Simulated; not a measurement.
# Co8Sn2Hf2, r2SCAN: a self-consistent calculation at fixed positions

Program: an electronic-structure code (development build), plane waves with its own PAW datasets. The cell is a known structure type with other elements put in, at an estimated volume. It was generated, and needn't be a real material.

## Input

Lengths are in Å, energies in eV and positions fractional. Keys for the starting density, mixing and convergence are left out.

```yaml
crystal:
  lattice:
    - [5.227513, 0.0, 0.0]
    - [-2.613756, 4.527162, 0.0]
    - [0.0, 0.0, 7.240183]
  atoms:
    - { symbol: Co, position: [0.3333, 0.6667, 0.0] }
    - { symbol: Co, position: [0.6666, 0.3333, 0.0] }
    - { symbol: Sn, position: [0.3333, 0.6667, 0.5] }
    - { symbol: Sn, position: [0.6666, 0.3333, 0.5] }
    - { symbol: Co, position: [0.5, 0.0, 0.287] }
    - { symbol: Co, position: [0.5, 0.5, 0.287] }
    - { symbol: Co, position: [0.0, 0.5, 0.287] }
    - { symbol: Co, position: [0.0, 0.5, 0.713] }
    - { symbol: Co, position: [0.5, 0.5, 0.713] }
    - { symbol: Co, position: [0.5, 0.0, 0.713] }
    - { symbol: Hf, position: [0.0, 0.0, 0.5] }
    - { symbol: Hf, position: [0.0, 0.0, 0.0] }
kpoints:
  mp_grid: { grid: [4, 4, 3], shift: [0.0, 0.0, 0.0] }
magnetization:
  spin_polarized: false
scf:
  occupations: { method: fermi_dirac }
  lower_state_search: "off"
hamiltonian:
  pseudopotentials: { kind: paw }
  xc: r2scan
basis:
  ecutwfc: 500
```

## Result

- Free energy: -84581.9392 eV per cell, -7048.4949 eV per atom (its zero depends on the PAW datasets)
- Energy extrapolated to zero smearing: -84581.6507 eV per cell
- Valence electrons: 216
- k-points at the start of the run: 14
- Spin: not polarised

Electrons near each atom are the smooth valence density's integral over a sphere (radii in Å: Co 1.39, Sn 1.40, Hf 1.40). The spheres may overlap, only waves up to 11 Å⁻¹ are summed, and the values aren't ionic charges.

| Atom | Electrons |
|---|---|
| Co 1 | 16.51 |
| Co 2 | 16.51 |
| Sn 3 | 14.00 |
| Sn 4 | 14.00 |
| Co 5 | 17.45 |
| Co 6 | 17.45 |
| Co 7 | 17.45 |
| Co 8 | 17.45 |
| Co 9 | 17.45 |
| Co 10 | 17.45 |
| Hf 11 | 23.87 |
| Hf 12 | 23.42 |

Long-wave Fourier components of the smooth valence density, as its integral over the cell times exp(-iG·r), in electrons:

| h k l | d, Å | Re | Im |
|---|---|---|---|
| 0 0 1 | 7.240 | -15.2 | 0.00 |
| 0 1 0 | 4.527 | -12.6 | 0.00 |
| 1 0 0 | 4.527 | -12.6 | -0.01 |
| 1 -1 0 | 4.527 | -12.6 | -0.01 |
| 0 1 1 | 3.838 | 2.22 | 0.00 |
| 0 1 -1 | 3.838 | 2.22 | 0.00 |
| 1 0 1 | 3.838 | 2.22 | 0.00 |
| 1 0 -1 | 3.838 | 2.22 | 0.00 |
| 1 -1 1 | 3.838 | 2.22 | 0.00 |
| 1 -1 -1 | 3.838 | 2.22 | 0.00 |
| 0 0 2 | 3.620 | 11.0 | 0.00 |
| 0 1 2 | 2.827 | 35.2 | 0.00 |
| 0 1 -2 | 2.827 | 35.2 | 0.00 |
| 1 0 2 | 2.827 | 35.2 | -0.01 |

This state isn't known to be the ground state.
